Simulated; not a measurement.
# Ca4H4Br4, PBE: a self-consistent calculation at fixed positions

Program: an electronic-structure code (development build), plane waves with its own PAW datasets. The cell is a known structure type with other elements put in, at an estimated volume, with no exact symmetry. It was generated, and needn't be a real material.

## Input

Lengths are in Å, energies in eV and positions fractional. Keys for the starting density, mixing and convergence are left out.

```yaml
crystal:
  lattice:
    - [7.66105658, -0.01776976, 0.00325816]
    - [-0.00888488, 3.8189645, -0.00229375]
    - [0.00334004, -0.00470477, 7.83010791]
  atoms:
    - { symbol: Ca, position: [0.998614, 0.454641, 0.118857] }
    - { symbol: Ca, position: [0.51583, 0.480545, 0.151019] }
    - { symbol: Ca, position: [0.239667, 0.96285, 0.849767] }
    - { symbol: Ca, position: [0.759985, 0.023478, 0.849207] }
    - { symbol: H, position: [0.00481, 0.006963, 0.004994] }
    - { symbol: H, position: [0.494096, 0.94087, 0.000998] }
    - { symbol: H, position: [0.23823, 0.49456, 0.984183] }
    - { symbol: H, position: [0.721495, 0.533602, 0.009328] }
    - { symbol: Br, position: [0.014336, 0.534433, 0.668145] }
    - { symbol: Br, position: [0.483912, 0.463455, 0.648592] }
    - { symbol: Br, position: [0.266212, 0.008717, 0.361184] }
    - { symbol: Br, position: [0.778787, 0.094019, 0.321429] }
kpoints:
  mp_grid: { grid: [3, 5, 3], shift: [0.0, 0.5, 0.0] }
magnetization:
  spin_polarized: false
scf:
  occupations: { method: fermi_dirac }
hamiltonian:
  pseudopotentials: { kind: paw }
  xc: pbe
basis:
  ecutwfc: 420
```

## Result

- Free energy: -18477.8874 eV per cell, -1539.8239 eV per atom (its zero depends on the PAW datasets)
- Energy extrapolated to zero smearing: -18477.8874 eV per cell
- Valence electrons: 72
- k-points at the start of the run: 23
- Spin: not polarised

Electrons near each atom are the smooth valence density's integral over a sphere (radii in Å: Ca 1.40, H 0.66, Br 1.40). The spheres may overlap, only waves up to 11 Å⁻¹ are summed, and the values aren't ionic charges.

| Atom | Electrons |
|---|---|
| Ca 1 | 8.58 |
| Ca 2 | 8.50 |
| Ca 3 | 8.53 |
| Ca 4 | 8.42 |
| H 5 | 0.73 |
| H 6 | 0.68 |
| H 7 | 0.70 |
| H 8 | 0.71 |
| Br 9 | 6.12 |
| Br 10 | 6.09 |
| Br 11 | 6.07 |
| Br 12 | 6.14 |

Long-wave Fourier components of the smooth valence density, as its integral over the cell times exp(-iG·r), in electrons:

| h k l | d, Å | Re | Im |
|---|---|---|---|
| 0 0 1 | 7.830 | 12.6 | 1.16 |
| 1 0 0 | 7.661 | 1.50 | -0.45 |
| 1 0 1 | 5.478 | 4.60 | 3.84 |
| 1 0 -1 | 5.474 | -0.14 | 0.43 |
| 0 0 2 | 3.915 | -9.04 | -0.44 |
| 2 0 0 | 3.830 | 0.25 | 0.71 |
| 0 1 0 | 3.819 | -0.50 | -4.28 |
| 1 0 2 | 3.487 | 2.17 | -0.63 |
| 1 0 -2 | 3.485 | -0.16 | -2.55 |
| 2 0 1 | 3.442 | 1.70 | -9.66 |
| 2 0 -1 | 3.440 | 0.03 | 5.21 |
| 0 1 -1 | 3.434 | 3.58 | -7.32 |
| 0 1 1 | 3.431 | -4.95 | 7.55 |
| 1 -1 0 | 3.424 | -2.77 | -0.51 |

This state isn't known to be the ground state.
